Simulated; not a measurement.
# ZrK2B2O5, BLYP: a self-consistent calculation at fixed positions

Program: an electronic-structure code (development build), plane waves with its own PAW datasets. The cell is a crystal's, with a point defect. It was generated, and needn't be a real material.

## Input

Lengths are in Å, energies in eV and positions fractional. Keys for the starting density, mixing and convergence are left out.

```yaml
crystal:
  lattice:
    - [2.641526, 4.475892, 0.074981]
    - [-2.566879, 4.432794, 0.086059]
    - [-0.037126, -2.866795, 5.71257]
  atoms:
    - { symbol: Zr, position: [0.99173, 0.996535, 0.991637] }
    - { symbol: K, position: [0.211604, 0.20966, 0.637159] }
    - { symbol: K, position: [0.771427, 0.80998, 0.361324] }
    - { symbol: B, position: [0.425418, 0.404447, 0.202895] }
    - { symbol: B, position: [0.59859, 0.583057, 0.800477] }
    - { symbol: O, position: [0.712632, 0.281857, 0.25078] }
    - { symbol: O, position: [0.228291, 0.746387, 0.215616] }
    - { symbol: O, position: [0.27285, 0.746782, 0.793049] }
    - { symbol: O, position: [0.751585, 0.688247, 0.753618] }
    - { symbol: O, position: [0.757631, 0.289145, 0.799867] }
kpoints:
  mp_grid: { grid: [4, 4, 3], shift: [0.0, 0.0, 0.0] }
magnetization:
  spin_polarized: false
scf:
  occupations: { method: fermi_dirac, width: 0.0323 }
  lower_state_search: "off"
hamiltonian:
  pseudopotentials: { kind: paw }
  xc: blyp
basis:
  ecutwfc: 420
```

## Result

- Free energy: -10452.0557 eV per cell, -1045.2056 eV per atom (its zero depends on the PAW datasets)
- Energy extrapolated to zero smearing: -10452.0557 eV per cell
- Valence electrons: 66
- k-points at the start of the run: 26
- Spin: not polarised

Electrons near each atom are the smooth valence density's integral over a sphere (radii in Å: Zr 1.40, K 1.40, B 1.15, O 0.95). The spheres may overlap, only waves up to 11 Å⁻¹ are summed, and the values aren't ionic charges.

| Atom | Electrons |
|---|---|
| Zr 1 | 10.68 |
| K 2 | 7.93 |
| K 3 | 7.91 |
| B 4 | 4.35 |
| B 5 | 5.55 |
| O 6 | 5.98 |
| O 7 | 5.85 |
| O 8 | 5.89 |
| O 9 | 5.94 |
| O 10 | 6.05 |

Long-wave Fourier components of the smooth valence density, as its integral over the cell times exp(-iG·r), in electrons:

| h k l | d, Å | Re | Im |
|---|---|---|---|
| 0 0 1 | 5.763 | 5.79 | 5.60 |
| 1 0 0 | 4.396 | 6.45 | 5.81 |
| 0 1 0 | 4.344 | 4.42 | 4.78 |
| 1 1 -1 | 4.274 | 6.70 | 5.12 |
| 1 1 0 | 4.017 | 13.5 | -2.38 |
| 1 0 -1 | 3.988 | 2.95 | -1.70 |
| 0 1 -1 | 3.930 | 1.62 | 3.58 |
| 1 0 1 | 3.149 | 6.05 | 0.46 |
| 0 1 1 | 3.140 | 4.59 | -0.99 |
| 1 1 -2 | 3.047 | -3.13 | -0.94 |
| 0 0 2 | 2.882 | -18.3 | 3.79 |
| 1 1 1 | 2.780 | 23.6 | -4.08 |
| 1 0 -2 | 2.730 | 19.3 | -4.06 |
| 0 1 -2 | 2.705 | 16.9 | -4.04 |

This state isn't known to be the ground state.
